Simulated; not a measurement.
# Rb2O4Tb2, a composed functional: a self-consistent calculation at fixed positions

Program: an electronic-structure code (development build), plane waves with its own PAW datasets. The cell is a slab in vacuum. It was generated, and needn't be a real material.

## Input

Lengths are in Å, energies in eV and positions fractional. Keys for the starting density, mixing and convergence are left out.

```yaml
crystal:
  lattice:
    - [3.45224, 0.0, 0.0]
    - [-0.296547, 6.925154, 0.0]
    - [0.0, 0.0, 21.712668]
  atoms:
    - { symbol: Rb, position: [0.57279, 0.125362, 0.46756049] }
    - { symbol: Rb, position: [0.118947, 0.258247, 0.60852347] }
    - { symbol: O, position: [0.612264, 0.713501, 0.40422169] }
    - { symbol: O, position: [0.12501, 0.859439, 0.55111928] }
    - { symbol: O, position: [0.159435, 0.362993, 0.39147653] }
    - { symbol: O, position: [0.623351, 0.51781, 0.53045699] }
    - { symbol: Tb, position: [0.108956, 0.601897, 0.47159291], spin: 6.0 }
    - { symbol: Tb, position: [0.574045, 0.75248, 0.59937622], spin: -6.0 }
kpoints:
  mp_grid: { grid: [5, 3, 1], shift: [0.0, 0.0, 0.0] }
magnetization:
  spin_polarized: true
scf:
  occupations: { method: fermi_dirac }
hamiltonian:
  pseudopotentials: { kind: paw }
  xc:
    exchange: { pbe: { weight: 1.0, kappa: 1.217, mu: 0.137 } }
    correlation: lyp
efield:
  axis: 3
  dipole_correction: true
  amplitude: -0.115
basis:
  ecutwfc: 420
```

## Result

- Free energy: -28363.3570 eV per cell, -3545.4196 eV per atom (its zero depends on the PAW datasets)
- Energy extrapolated to zero smearing: -28363.1706 eV per cell
- Valence electrons: 80
- k-points at the start of the run: 8
- Spin: collinear
- Total spin moment of the cell: about 1.7 μB

Electrons near each atom are the smooth valence density's integral over a sphere (radii in Å: Rb 1.40, O 0.95, Tb 1.40). The spheres may overlap, only waves up to 11 Å⁻¹ are summed, and the values aren't ionic charges. The spin moments are the program's own, from other spheres that don't overlap.

| Atom | Electrons | Spin moment, μB |
|---|---|---|
| Rb 1 | 7.48 | 0.00 |
| Rb 2 | 7.48 | 0.00 |
| O 3 | 5.39 | 0.53 |
| O 4 | 5.70 | 0.01 |
| O 5 | 5.29 | 0.90 |
| O 6 | 5.71 | 0.04 |
| Tb 7 | 16.83 | 5.88 |
| Tb 8 | 17.08 | -5.48 |

Long-wave Fourier components of the smooth valence density, as its integral over the cell times exp(-iG·r), in electrons:

| h k l | d, Å | Re | Im |
|---|---|---|---|
| 0 0 1 | 21.713 | -70.1 | 7.14 |
| 0 0 2 | 10.856 | 45.2 | -9.94 |
| 0 0 3 | 7.238 | -16.3 | 7.09 |
| 0 1 0 | 6.925 | -15.6 | 20.7 |
| 0 1 1 | 6.598 | 8.76 | -14.2 |
| 0 1 -1 | 6.598 | 19.9 | -23.1 |
| 0 1 2 | 5.838 | -2.11 | 5.98 |
| 0 1 -2 | 5.838 | -20.1 | 20.6 |
| 0 0 4 | 5.428 | -5.84 | -0.45 |
| 0 1 3 | 5.004 | -1.80 | 1.82 |
| 0 1 -3 | 5.004 | 16.5 | -13.9 |
| 0 0 5 | 4.343 | 15.3 | -6.93 |
| 0 1 4 | 4.272 | 1.66 | -7.40 |
| 0 1 -4 | 4.272 | -10.8 | 5.14 |

This state isn't known to be the ground state. An open f shell has many self-consistent states, and a run often ends in a higher one.
